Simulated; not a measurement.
# VF6Cs2Mo, PBEsol: a self-consistent calculation at fixed positions

Program: an electronic-structure code (development build), plane waves with its own PAW datasets. The cell is a slab in vacuum. It was generated, and needn't be a real material.

## Input

Lengths are in Å, energies in eV and positions fractional. Keys for the starting density, mixing and convergence are left out.

```yaml
crystal:
  lattice:
    - [6.379585, 0.0, 0.0]
    - [3.212443, 5.474114, 0.0]
    - [0.0, 0.0, 21.15165521]
  atoms:
    - { symbol: V, position: [0.201764, 0.214438, 0.53006267], spin: 2.0 }
    - { symbol: F, position: [0.072808, 0.471379, 0.5849431], spin: 0.0 }
    - { symbol: F, position: [0.472432, 0.122201, 0.58947541], spin: 0.0 }
    - { symbol: F, position: [0.37098, 0.913357, 0.47097082], spin: 0.0 }
    - { symbol: F, position: [0.89909, 0.379651, 0.48555106], spin: 0.0 }
    - { symbol: F, position: [0.296127, 0.373578, 0.4897492], spin: 0.0 }
    - { symbol: F, position: [0.044134, 0.11806, 0.56727715], spin: 0.0 }
    - { symbol: Cs, position: [0.498874, 0.556262, 0.5981402], spin: 0.0 }
    - { symbol: Cs, position: [0.884369, 0.892647, 0.47317796], spin: 0.0 }
    - { symbol: Mo, position: [0.518402, 0.56923, 0.4018598], spin: 2.0 }
kpoints:
  mp_grid: { grid: [3, 4, 1], shift: [0.5, 0.0, 0.0] }
magnetization:
  spin_polarized: true
scf:
  occupations: { method: fermi_dirac }
hamiltonian:
  pseudopotentials: { kind: paw }
  xc: pbesol
efield:
  axis: 3
  dipole_correction: true
basis:
  ecutwfc: 420
```

## Result

- Free energy: -23758.2463 eV per cell, -2375.8246 eV per atom (its zero depends on the PAW datasets)
- Energy extrapolated to zero smearing: -23758.1778 eV per cell
- Valence electrons: 87
- k-points at the start of the run: 7
- Spin: collinear
- Total spin moment of the cell: about 7.0 μB

Electrons near each atom are the smooth valence density's integral over a sphere (radii in Å: V 1.40, F 0.96, Cs 1.40, Mo 1.40). The spheres may overlap, only waves up to 11 Å⁻¹ are summed, and the values aren't ionic charges. The spin moments are the program's own, from other spheres that don't overlap.

| Atom | Electrons | Spin moment, μB |
|---|---|---|
| V 1 | 14.94 | 0.84 |
| F 2 | 6.73 | 0.02 |
| F 3 | 6.68 | 0.01 |
| F 4 | 6.67 | 0.04 |
| F 5 | 6.70 | 0.03 |
| F 6 | 6.81 | 0.00 |
| F 7 | 6.84 | -0.01 |
| Cs 8 | 6.68 | 0.00 |
| Cs 9 | 6.68 | 0.02 |
| Mo 10 | 12.19 | 3.09 |

Long-wave Fourier components of the smooth valence density, as its integral over the cell times exp(-iG·r), in electrons:

| h k l | d, Å | Re | Im |
|---|---|---|---|
| 0 0 1 | 21.152 | -78.7 | 5.78 |
| 0 0 2 | 10.576 | 57.1 | -9.94 |
| 0 0 3 | 7.051 | -30.6 | 11.2 |
| 1 1 0 | 5.522 | -7.09 | -14.7 |
| 1 0 0 | 5.502 | -5.03 | -18.0 |
| 0 1 0 | 5.474 | -9.60 | -15.9 |
| 1 1 1 | 5.343 | 6.11 | 4.84 |
| 1 1 -1 | 5.343 | 10.6 | 21.8 |
| 1 0 1 | 5.325 | 7.43 | 22.7 |
| 1 0 -1 | 5.325 | -3.08 | 11.8 |
| 0 1 1 | 5.300 | 15.9 | 19.0 |
| 0 1 -1 | 5.300 | -1.92 | 12.5 |
| 0 0 4 | 5.288 | 7.82 | -9.20 |
| 1 1 2 | 4.895 | -8.01 | 4.28 |

This state isn't known to be the ground state.
